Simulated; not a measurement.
# CsCrP2S7, r2SCAN: a self-consistent calculation at fixed positions

Program: an electronic-structure code (development build), plane waves with its own PAW datasets. The cell is a slab in vacuum. It was generated, and needn't be a real material.

## Input

Lengths are in Å, energies in eV and positions fractional. Keys for the starting density, mixing and convergence are left out.

```yaml
crystal:
  lattice:
    - [6.612848, 0.0, 0.0]
    - [-0.671685, 6.542253, 0.0]
    - [0.0, 0.0, 14.958798]
  atoms:
    - { symbol: Cs, position: [0.987194, 0.192297, 0.404632] }
    - { symbol: Cr, position: [0.526614, 0.550151, 0.176392] }
    - { symbol: P, position: [0.985102, 0.721792, 0.209082] }
    - { symbol: P, position: [0.369788, 0.092901, 0.143301] }
    - { symbol: S, position: [0.743051, 0.703307, 0.304343] }
    - { symbol: S, position: [0.370541, 0.339235, 0.051777] }
    - { symbol: S, position: [0.863782, 0.544467, 0.095702] }
    - { symbol: S, position: [0.526547, 0.215333, 0.249307] }
    - { symbol: S, position: [0.24194, 0.6126, 0.279253] }
    - { symbol: S, position: [0.461052, 0.846562, 0.07556] }
    - { symbol: S, position: [0.046765, 0.029758, 0.176668] }
kpoints:
  mp_grid: { grid: [3, 3, 1], shift: [0.5, 0.5, 0.0] }
magnetization:
  spin_polarized: false
scf:
  occupations: { method: fermi_dirac }
  lower_state_search: "off"
hamiltonian:
  pseudopotentials: { kind: paw }
  xc: r2scan
basis:
  ecutwfc: 500
```

## Result

- Free energy: -16931.9068 eV per cell, -1539.2643 eV per atom (its zero depends on the PAW datasets)
- Energy extrapolated to zero smearing: -16931.7619 eV per cell
- Valence electrons: 75
- k-points at the start of the run: 5
- Spin: not polarised

Electrons near each atom are the smooth valence density's integral over a sphere (radii in Å: Cs 1.40, Cr 1.40, P 1.39, S 1.32). The spheres may overlap, only waves up to 11 Å⁻¹ are summed, and the values aren't ionic charges.

| Atom | Electrons |
|---|---|
| Cs 1 | 6.67 |
| Cr 2 | 13.10 |
| P 3 | 5.08 |
| P 4 | 5.32 |
| S 5 | 5.34 |
| S 6 | 5.31 |
| S 7 | 5.24 |
| S 8 | 5.47 |
| S 9 | 5.32 |
| S 10 | 5.38 |
| S 11 | 5.47 |

Long-wave Fourier components of the smooth valence density, as its integral over the cell times exp(-iG·r), in electrons:

| h k l | d, Å | Re | Im |
|---|---|---|---|
| 0 0 1 | 14.959 | 18.7 | -55.5 |
| 0 0 2 | 7.479 | -18.1 | -20.8 |
| 1 0 0 | 6.578 | -9.67 | -1.49 |
| 0 1 0 | 6.542 | -11.0 | 2.87 |
| 1 0 1 | 6.022 | -13.9 | 3.89 |
| 1 0 -1 | 6.022 | -14.2 | -11.5 |
| 0 1 1 | 5.994 | -0.70 | 13.8 |
| 0 1 -1 | 5.994 | -11.1 | -4.92 |
| 0 0 3 | 4.986 | -11.3 | -3.50 |
| 1 0 2 | 4.940 | 1.82 | 12.4 |
| 1 0 -2 | 4.940 | 7.53 | -16.4 |
| 0 1 2 | 4.924 | 11.0 | -1.62 |
| 0 1 -2 | 4.924 | 1.02 | -14.3 |
| 1 -1 0 | 4.896 | 15.3 | -3.53 |

This state isn't known to be the ground state.
